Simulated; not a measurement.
# Fe4C4O12, PBE +U: a self-consistent calculation at fixed positions

Program: an electronic-structure code (development build), plane waves with its own PAW datasets. The cell matches entry 9015324 of the Crystallography Open Database, at 1.003 times its volume per atom.

## Input

Lengths are in Å, energies in eV and positions fractional. Keys for the starting density, mixing and convergence are left out.

```yaml
crystal:
  lattice:
    - [0.0, 2.6951206, 10.12086466]
    - [-2.33404434, -1.3475603, 10.12086466]
    - [2.33404434, -1.3475603, 10.12086466]
  atoms:
    - { symbol: Fe, position: [0.0, 0.0, 0.0], spin: 4.0 }
    - { symbol: Fe, position: [0.5, 0.5, 0.5], spin: 4.0 }
    - { symbol: Fe, position: [0.25, 0.25, 0.25], spin: -4.0 }
    - { symbol: Fe, position: [0.75, 0.75, 0.75], spin: -4.0 }
    - { symbol: C, position: [0.125, 0.125, 0.125], spin: 0.0 }
    - { symbol: C, position: [0.625, 0.625, 0.625], spin: 0.0 }
    - { symbol: C, position: [0.375, 0.375, 0.375], spin: 0.0 }
    - { symbol: C, position: [0.875, 0.875, 0.875], spin: 0.0 }
    - { symbol: O, position: [0.125, 0.852, 0.398], spin: 0.0 }
    - { symbol: O, position: [0.625, 0.352, 0.898], spin: 0.0 }
    - { symbol: O, position: [0.398, 0.125, 0.852], spin: 0.0 }
    - { symbol: O, position: [0.898, 0.625, 0.352], spin: 0.0 }
    - { symbol: O, position: [0.352, 0.898, 0.625], spin: 0.0 }
    - { symbol: O, position: [0.852, 0.398, 0.125], spin: 0.0 }
    - { symbol: O, position: [0.375, 0.648, 0.102], spin: 0.0 }
    - { symbol: O, position: [0.875, 0.148, 0.602], spin: 0.0 }
    - { symbol: O, position: [0.102, 0.375, 0.648], spin: 0.0 }
    - { symbol: O, position: [0.602, 0.875, 0.148], spin: 0.0 }
    - { symbol: O, position: [0.148, 0.602, 0.875], spin: 0.0 }
    - { symbol: O, position: [0.648, 0.102, 0.375], spin: 0.0 }
kpoints:
  mp_grid: { grid: [5, 5, 5], shift: [0.5, 0.5, 0.5] }
magnetization:
  spin_polarized: true
scf:
  occupations: { method: fermi_dirac }
hamiltonian:
  pseudopotentials: { kind: paw }
  xc: pbe
  hubbard:
    projectors: all-electron-ortho-atomic
    sites: [{ species: Fe, l: d, u_eff: 6.89 }]
basis:
  ecutwfc: 420
```

## Result

- Free energy: -25724.5806 eV per cell, -1286.2290 eV per atom (its zero depends on the PAW datasets)
- Energy extrapolated to zero smearing: -25724.5806 eV per cell
- Valence electrons: 152
- k-points at the start of the run: 63 (the crystal's symmetry wasn't imposed)
- Spin: collinear
- Total spin moment of the cell: about 0.0 μB

Electrons near each atom are the smooth valence density's integral over a sphere (radii in Å: Fe 1.40, C 1.06, O 0.95). The spheres may overlap, only waves up to 11 Å⁻¹ are summed, and the values aren't ionic charges. The spin moments are the program's own, from other spheres that don't overlap.

| Atom | Electrons | Spin moment, μB |
|---|---|---|
| Fe 1 | 15.29 | 3.51 |
| Fe 2 | 15.29 | 3.51 |
| Fe 3 | 15.29 | -3.51 |
| Fe 4 | 15.29 | -3.51 |
| C 5 | 6.11 | 0.00 |
| C 6 | 6.11 | 0.00 |
| C 7 | 6.11 | 0.00 |
| C 8 | 6.11 | 0.00 |
| O 9 | 6.02 | 0.00 |
| O 10 | 6.02 | 0.00 |
| O 11 | 6.02 | 0.00 |
| O 12 | 6.02 | 0.00 |
| O 13 | 6.03 | 0.00 |
| O 14 | 6.03 | 0.00 |
| O 15 | 6.02 | 0.00 |
| O 16 | 6.02 | 0.00 |
| O 17 | 6.02 | 0.00 |
| O 18 | 6.02 | 0.00 |
| O 19 | 6.03 | 0.00 |
| O 20 | 6.03 | 0.00 |

Long-wave Fourier components of the smooth valence density, as its integral over the cell times exp(-iG·r), in electrons:

| h k l | d, Å | Re | Im |
|---|---|---|---|
| 1 0 1 | 3.906 | -0.06 | 0.00 |
| 0 1 1 | 3.906 | 0.06 | 0.00 |
| 1 2 1 | 3.568 | 25.6 | 0.00 |
| 1 1 2 | 3.568 | 25.5 | 0.00 |
| 2 1 1 | 3.568 | 25.6 | 0.00 |
| 3 3 2 | 2.767 | 62.5 | 0.00 |
| 3 2 3 | 2.767 | 62.5 | 0.00 |
| 2 3 3 | 2.767 | 62.5 | 0.00 |
| 4 4 4 | 2.530 | -13.0 | 0.00 |
| 3 4 3 | 2.428 | 0.36 | 0.00 |
| 4 3 3 | 2.428 | -0.36 | 0.00 |
| 0 1 -1 | 2.334 | 25.7 | 0.00 |
| 1 -1 0 | 2.334 | 25.8 | 0.00 |
| 1 0 -1 | 2.334 | 25.7 | 0.00 |

This state isn't known to be the ground state.
